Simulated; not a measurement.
# Pb3Li2, r2SCAN: a self-consistent calculation at fixed positions

Program: an electronic-structure code (development build), plane waves with its own PAW datasets. The cell is a known structure type with other elements put in, then strained and with its atoms displaced. It was generated, and needn't be a real material.

## Input

Lengths are in Å, energies in eV and positions fractional. Keys for the starting density, mixing and convergence are left out.

```yaml
crystal:
  lattice:
    - [-2.105047, 3.502883, 4.209645]
    - [4.402424, 0.042348, 0.058951]
    - [2.175257, 3.548507, -4.212268]
  atoms:
    - { symbol: Pb, position: [0.023903, 0.020852, 0.971194] }
    - { symbol: Pb, position: [0.699561, 0.501992, 0.725613] }
    - { symbol: Pb, position: [0.270579, 0.50455, 0.266255] }
    - { symbol: Li, position: [0.71127, 0.251152, 0.246312] }
    - { symbol: Li, position: [0.260413, 0.743123, 0.736485] }
kpoints:
  mp_grid: { grid: [4, 5, 4], shift: [0.0, 0.0, 0.0] }
magnetization:
  spin_polarized: false
scf:
  occupations: { method: tetrahedron }
  lower_state_search: "off"
hamiltonian:
  pseudopotentials: { kind: paw }
  xc: r2scan
basis:
  ecutwfc: 500
```

## Result

- Free energy: -36172.8497 eV per cell, -7234.5699 eV per atom (its zero depends on the PAW datasets)
- Valence electrons: 48
- k-points at the start of the run: 42
- Spin: not polarised

Electrons near each atom are the smooth valence density's integral over a sphere (radii in Å: Pb 1.40, Li 1.40). The spheres may overlap, only waves up to 11 Å⁻¹ are summed, and the values aren't ionic charges.

| Atom | Electrons |
|---|---|
| Pb 1 | 12.14 |
| Pb 2 | 12.09 |
| Pb 3 | 12.11 |
| Li 4 | 2.44 |
| Li 5 | 2.51 |

Long-wave Fourier components of the smooth valence density, as its integral over the cell times exp(-iG·r), in electrons:

| h k l | d, Å | Re | Im |
|---|---|---|---|
| 0 0 1 | 5.424 | 8.10 | 1.96 |
| 1 0 0 | 5.418 | 5.45 | -2.23 |
| 1 0 -1 | 4.239 | 24.9 | -2.03 |
| 0 1 0 | 3.951 | -9.77 | -0.84 |
| 1 -1 -1 | 3.862 | -8.58 | -3.48 |
| 0 1 1 | 3.766 | 7.62 | 0.18 |
| 1 -1 0 | 3.701 | 8.98 | -0.01 |
| 1 0 1 | 3.525 | -3.75 | -1.13 |
| 1 1 0 | 2.849 | 13.5 | -1.36 |
| 0 1 -1 | 2.822 | 11.8 | -2.37 |
| 1 -1 -2 | 2.784 | 10.3 | -2.66 |
| 2 -1 -1 | 2.755 | 13.6 | -1.25 |
| 0 0 2 | 2.712 | -9.95 | 1.39 |
| 2 0 0 | 2.709 | -8.57 | -4.81 |

This state isn't known to be the ground state.
